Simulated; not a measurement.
# Nb2O10Si2, r2SCAN: a self-consistent calculation at fixed positions

Program: an electronic-structure code (development build), plane waves with its own PAW datasets. The cell is a known structure type with other elements put in, at an estimated volume. It was generated, and needn't be a real material.

## Input

Lengths are in Å, energies in eV and positions fractional. Keys for the starting density, mixing and convergence are left out.

```yaml
crystal:
  lattice:
    - [6.420645, 0.0, 0.0]
    - [0.0, 6.420645, 0.0]
    - [0.0, 0.0, 4.132219]
  atoms:
    - { symbol: Nb, position: [0.25, 0.25, 0.7813] }
    - { symbol: Nb, position: [0.75, 0.75, 0.2187] }
    - { symbol: O, position: [0.25, 0.25, 0.2049] }
    - { symbol: O, position: [0.75, 0.75, 0.7951] }
    - { symbol: Si, position: [0.25, 0.75, 0.5] }
    - { symbol: Si, position: [0.75, 0.25, 0.5] }
    - { symbol: O, position: [0.75, 0.4444, 0.2875] }
    - { symbol: O, position: [0.0556, 0.75, 0.2875] }
    - { symbol: O, position: [0.75, 0.0556, 0.2875] }
    - { symbol: O, position: [0.4444, 0.75, 0.2875] }
    - { symbol: O, position: [0.25, 0.5556, 0.7125] }
    - { symbol: O, position: [0.5556, 0.25, 0.7125] }
    - { symbol: O, position: [0.25, 0.9444, 0.7125] }
    - { symbol: O, position: [0.9444, 0.25, 0.7125] }
kpoints:
  mp_grid: { grid: [3, 3, 4], shift: [0.0, 0.0, 0.0] }
magnetization:
  spin_polarized: false
scf:
  occupations: { method: fermi_dirac }
  lower_state_search: "off"
hamiltonian:
  pseudopotentials: { kind: paw }
  xc: r2scan
basis:
  ecutwfc: 500
```

## Result

- Free energy: -16099.0247 eV per cell, -1149.9303 eV per atom (its zero depends on the PAW datasets)
- Energy extrapolated to zero smearing: -16098.9001 eV per cell
- Valence electrons: 94
- k-points at the start of the run: 9
- Spin: not polarised

Electrons near each atom are the smooth valence density's integral over a sphere (radii in Å: Nb 1.40, O 0.95, Si 1.40). The spheres may overlap, only waves up to 11 Å⁻¹ are summed, and the values aren't ionic charges.

| Atom | Electrons |
|---|---|
| Nb 1 | 12.18 |
| Nb 2 | 12.18 |
| O 3 | 5.76 |
| O 4 | 5.76 |
| Si 5 | 9.21 |
| Si 6 | 9.21 |
| O 7 | 5.92 |
| O 8 | 5.92 |
| O 9 | 5.92 |
| O 10 | 5.92 |
| O 11 | 5.92 |
| O 12 | 5.92 |
| O 13 | 5.92 |
| O 14 | 5.92 |

Long-wave Fourier components of the smooth valence density, as its integral over the cell times exp(-iG·r), in electrons:

| h k l | d, Å | Re | Im |
|---|---|---|---|
| 1 1 0 | 4.540 | -10.2 | 0.00 |
| 1 -1 0 | 4.540 | 10.2 | 0.00 |
| 0 0 1 | 4.132 | -6.93 | 0.00 |
| 0 1 1 | 3.475 | 17.9 | 0.00 |
| 0 1 -1 | 3.475 | -17.9 | 0.00 |
| 1 0 1 | 3.475 | 17.9 | 0.00 |
| 1 0 -1 | 3.475 | -17.9 | 0.00 |
| 0 2 0 | 3.210 | -29.9 | 0.00 |
| 2 0 0 | 3.210 | -29.9 | 0.00 |
| 1 1 1 | 3.056 | -10.1 | 0.00 |
| 1 1 -1 | 3.056 | -10.1 | 0.00 |
| 1 -1 1 | 3.056 | 10.1 | 0.00 |
| 1 -1 -1 | 3.056 | 10.1 | 0.00 |
| 0 2 1 | 2.535 | -2.51 | 0.00 |

This state isn't known to be the ground state.
